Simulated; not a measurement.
# RhMn3N, r2SCAN +U: a self-consistent calculation at fixed positions

Program: an electronic-structure code (development build), plane waves with its own PAW datasets. The cell is a known structure type with other elements put in, then strained and with its atoms displaced. It was generated, and needn't be a real material.

## Input

Lengths are in Å, energies in eV and positions fractional. Keys for the starting density, mixing and convergence are left out.

```yaml
crystal:
  lattice:
    - [3.902594, 0.002101, -0.001063]
    - [0.002101, 3.906044, -0.002059]
    - [-0.001063, -0.002059, 3.90629]
  atoms:
    - { symbol: Rh, position: [0.985519, 0.978013, 0.984126], spin: 1.0 }
    - { symbol: Mn, position: [0.998608, 0.559777, 0.436837], spin: -4.5 }
    - { symbol: Mn, position: [0.463033, 0.043778, 0.500787], spin: 4.5 }
    - { symbol: Mn, position: [0.519386, 0.543824, 0.966094], spin: -4.5 }
    - { symbol: "N", position: [0.45871, 0.495525, 0.534338], spin: 0.0 }
kpoints:
  mp_grid: { grid: [5, 5, 5], shift: [0.5, 0.0, 0.0] }
magnetization:
  spin_polarized: true
scf:
  occupations: { method: methfessel_paxton, width: 0.0519 }
hamiltonian:
  pseudopotentials: { kind: paw }
  xc: r2scan
  hubbard:
    projectors: all-electron-ortho-atomic
    sites:
      - { species: Mn, l: d, u_eff: 1.93 }
      - { species: Rh, l: d, u_eff: 2.66 }
      - { species: "N", l: p, u_eff: 0.0 }
    v: [{ species: [Mn, "N"], l: [d, p], v: 1.01, r_cut: 2.056 }]
basis:
  ecutwfc: 500
```

## Result

- Free energy: -18509.3022 eV per cell, -3701.8604 eV per atom (its zero depends on the PAW datasets)
- Energy extrapolated to zero smearing: -18509.3022 eV per cell
- Valence electrons: 67
- k-points at the start of the run: 63
- Spin: collinear
- Total spin moment of the cell: about -4.0 μB

Electrons near each atom are the smooth valence density's integral over a sphere (radii in Å: Rh 1.40, Mn 1.40, N 1.02). The spheres may overlap, only waves up to 11 Å⁻¹ are summed, and the values aren't ionic charges. The spin moments are the program's own, from other spheres that don't overlap.

| Atom | Electrons | Spin moment, μB |
|---|---|---|
| Rh 1 | 16.59 | -0.26 |
| Mn 2 | 14.93 | -3.28 |
| Mn 3 | 15.00 | 3.14 |
| Mn 4 | 15.18 | -2.98 |
| N 5 | 5.42 | 0.05 |

Long-wave Fourier components of the smooth valence density, as the integral over the cell of the density times exp(-iG·r), in electrons:

| h k l | d, Å | Re | Im |
|---|---|---|---|
| 0 0 1 | 3.906 | -2.12 | 0.14 |
| 0 1 0 | 3.906 | -2.14 | 6.05 |
| 1 0 0 | 3.903 | -2.32 | -1.03 |
| 0 1 -1 | 2.764 | 2.02 | 1.65 |
| 1 1 0 | 2.762 | 2.89 | 3.42 |
| 1 0 -1 | 2.762 | 4.06 | 10.7 |
| 0 1 1 | 2.761 | 3.45 | 5.30 |
| 1 0 1 | 2.760 | 3.80 | -0.54 |
| 1 -1 0 | 2.759 | 5.13 | -6.73 |
| 1 1 -1 | 2.256 | 26.9 | -11.2 |
| 1 1 1 | 2.254 | 29.9 | 0.68 |
| 1 -1 1 | 2.254 | 26.5 | 13.4 |
| 1 -1 -1 | 2.253 | 29.6 | 1.21 |
| 0 0 2 | 1.953 | 27.4 | 8.60 |

This state isn't known to be the ground state.
